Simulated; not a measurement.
# Cl4S4Hg6, PBE: a self-consistent calculation at fixed positions

Program: an electronic-structure code (development build), plane waves with its own PAW datasets. The cell matches entry 1538504 of the Crystallography Open Database, at 1.040 times its volume per atom.

## Input

Lengths are in Å, energies in eV and positions fractional. Keys for the starting density, mixing and convergence are left out.

```yaml
crystal:
  lattice:
    - [-4.52941, 4.52941, 4.52941]
    - [4.52941, -4.52941, 4.52941]
    - [4.52941, 4.52941, -4.52941]
  atoms:
    - { symbol: Cl, position: [0.044, 0.044, 0.044] }
    - { symbol: Cl, position: [0.5, 0.0, 0.456] }
    - { symbol: Cl, position: [0.456, 0.5, 0.0] }
    - { symbol: Cl, position: [0.0, 0.456, 0.5] }
    - { symbol: S, position: [0.536, 0.536, 0.536] }
    - { symbol: S, position: [0.5, 0.0, 0.964] }
    - { symbol: S, position: [0.964, 0.5, 0.0] }
    - { symbol: S, position: [0.0, 0.964, 0.5] }
    - { symbol: Hg, position: [0.25, 0.548, 0.298] }
    - { symbol: Hg, position: [0.75, 0.952, 0.202] }
    - { symbol: Hg, position: [0.298, 0.25, 0.548] }
    - { symbol: Hg, position: [0.202, 0.75, 0.952] }
    - { symbol: Hg, position: [0.548, 0.298, 0.25] }
    - { symbol: Hg, position: [0.952, 0.202, 0.75] }
kpoints:
  mp_grid: { grid: [3, 3, 3], shift: [0.5, 0.5, 0.5] }
magnetization:
  spin_polarized: false
scf:
  occupations: { method: fermi_dirac }
  lower_state_search: "off"
hamiltonian:
  pseudopotentials: { kind: paw }
  xc: pbe
basis:
  ecutwfc: 420
```

## Result

- Free energy: -90812.5117 eV per cell, -6486.6080 eV per atom (its zero depends on the PAW datasets)
- Energy extrapolated to zero smearing: -90812.5117 eV per cell
- Valence electrons: 172
- k-points at the start of the run: 4
- Spin: not polarised

Electrons near each atom are the smooth valence density's integral over a sphere (radii in Å: Cl 1.28, S 1.32, Hg 1.40). The spheres may overlap, only waves up to 11 Å⁻¹ are summed, and the values aren't ionic charges.

| Atom | Electrons |
|---|---|
| Cl 1 | 6.16 |
| Cl 2 | 6.16 |
| Cl 3 | 6.16 |
| Cl 4 | 6.16 |
| S 5 | 5.29 |
| S 6 | 5.29 |
| S 7 | 5.29 |
| S 8 | 5.29 |
| Hg 9 | 18.53 |
| Hg 10 | 18.53 |
| Hg 11 | 18.53 |
| Hg 12 | 18.53 |
| Hg 13 | 18.53 |
| Hg 14 | 18.53 |

Long-wave Fourier components of the smooth valence density, as its integral over the cell times exp(-iG·r), in electrons:

| h k l | d, Å | Re | Im |
|---|---|---|---|
| 0 0 1 | 6.406 | 0.00 | -24.4 |
| 0 1 0 | 6.406 | 0.00 | -24.4 |
| 0 1 -1 | 6.406 | 0.00 | 24.4 |
| 1 0 0 | 6.406 | 0.00 | -24.4 |
| 1 0 -1 | 6.406 | 0.00 | -24.4 |
| 1 -1 0 | 6.406 | 0.00 | 24.4 |
| 1 1 -1 | 4.529 | -22.2 | 0.00 |
| 1 -1 1 | 4.529 | -22.2 | 0.00 |
| 1 -1 -1 | 4.529 | -22.2 | 0.00 |
| 0 2 -1 | 3.698 | -15.2 | 32.2 |
| 1 1 0 | 3.698 | 15.2 | 32.2 |
| 1 1 -2 | 3.698 | -15.2 | -32.2 |
| 2 0 -1 | 3.698 | 15.2 | -32.2 |
| 0 1 1 | 3.698 | 15.2 | 32.2 |

This state isn't known to be the ground state.
